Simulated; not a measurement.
# Ni2In8Er2, PBE +U: a self-consistent calculation at fixed positions

Program: an electronic-structure code (development build), plane waves with its own PAW datasets. The cell is a known structure type with other elements put in, then strained and with its atoms displaced. It was generated, and needn't be a real material.

## Input

Lengths are in Å, energies in eV and positions fractional. Keys for the starting density, mixing and convergence are left out.

```yaml
crystal:
  lattice:
    - [4.265194, 0.021214, 0.001924]
    - [2.092616, -8.050873, -0.04023]
    - [-0.003157, -0.035867, -7.093222]
  symmetry: { detect: false, time_reversal: true }
  atoms:
    - { symbol: Ni, position: [0.744231, 0.451374, 0.771795] }
    - { symbol: Ni, position: [0.156815, 0.536019, 0.251614] }
    - { symbol: In, position: [0.317738, 0.397847, 0.900354] }
    - { symbol: In, position: [0.705676, 0.621267, 0.465229] }
    - { symbol: In, position: [0.697748, 0.651677, 0.035411] }
    - { symbol: In, position: [0.307682, 0.374, 0.559602] }
    - { symbol: In, position: [0.887986, 0.112447, 0.773938] }
    - { symbol: In, position: [0.081407, 0.84069, 0.234156] }
    - { symbol: Er, position: [0.156722, 0.780583, 0.757882] }
    - { symbol: Er, position: [0.864796, 0.247188, 0.275974] }
    - { symbol: In, position: [0.497845, 0.996679, 0.002797] }
    - { symbol: In, position: [0.498809, 0.00865, 0.481912] }
kpoints:
  mp_grid: { grid: [4, 3, 3], shift: [0.5, 0.0, 0.0] }
magnetization:
  spin_polarized: false
scf:
  occupations: { method: fermi_dirac }
hamiltonian:
  pseudopotentials: { kind: paw }
  xc: pbe
  hubbard:
    projectors: all-electron-ortho-atomic
    sites:
      - { species: Er, l: f, u: 6.8, j: 0.57 }
      - { species: Ni, l: d, u: 3.96, j: 0.99 }
basis:
  ecutwfc: 420
```

## Result

- Free energy: -80627.4850 eV per cell, -6718.9571 eV per atom (its zero depends on the PAW datasets)
- Energy extrapolated to zero smearing: -80627.4187 eV per cell
- Valence electrons: 184
- k-points at the start of the run: 18
- Spin: not polarised

Electrons near each atom are the smooth valence density's integral over a sphere (radii in Å: Ni 1.38, In 1.40, Er 1.40). The spheres may overlap, only waves up to 11 Å⁻¹ are summed, and the values aren't ionic charges.

| Atom | Electrons |
|---|---|
| Ni 1 | 18.17 |
| Ni 2 | 17.90 |
| In 3 | 11.95 |
| In 4 | 11.67 |
| In 5 | 11.76 |
| In 6 | 11.83 |
| In 7 | 11.66 |
| In 8 | 11.62 |
| Er 9 | 20.20 |
| Er 10 | 20.06 |
| In 11 | 11.64 |
| In 12 | 11.53 |

Eigenvalues of the Hubbard occupation matrices (for one spin):

- Ni 1 3d: 0.89 0.90 0.90 0.92 0.93
- Ni 2 3d: 0.88 0.90 0.92 0.92 0.94
- Er 9 4f: 0.00 0.98 0.99 0.99 0.99 0.99 0.99
- Er 10 4f: 0.00 0.98 0.99 0.99 0.99 0.99 1.00

Long-wave Fourier components of the smooth valence density, as its integral over the cell times exp(-iG·r), in electrons:

| h k l | d, Å | Re | Im |
|---|---|---|---|
| 0 1 0 | 8.061 | -23.2 | 2.52 |
| 0 0 1 | 7.093 | 1.44 | 4.48 |
| 0 1 1 | 5.352 | -1.21 | 7.09 |
| 0 1 -1 | 5.298 | 4.36 | 7.14 |
| 1 0 0 | 4.133 | 12.5 | 3.03 |
| 1 1 0 | 4.113 | 11.7 | 1.67 |
| 0 2 0 | 4.030 | 9.69 | 6.73 |
| 1 0 -1 | 3.576 | -0.08 | 13.2 |
| 1 0 1 | 3.566 | -0.34 | -11.4 |
| 1 1 1 | 3.561 | 6.58 | 14.4 |
| 1 1 -1 | 3.555 | -1.96 | -14.8 |
| 0 0 2 | 3.546 | -35.3 | 15.9 |
| 0 2 1 | 3.520 | -14.7 | 6.96 |
| 0 2 -1 | 3.489 | 19.1 | -3.82 |

This state isn't known to be the ground state.
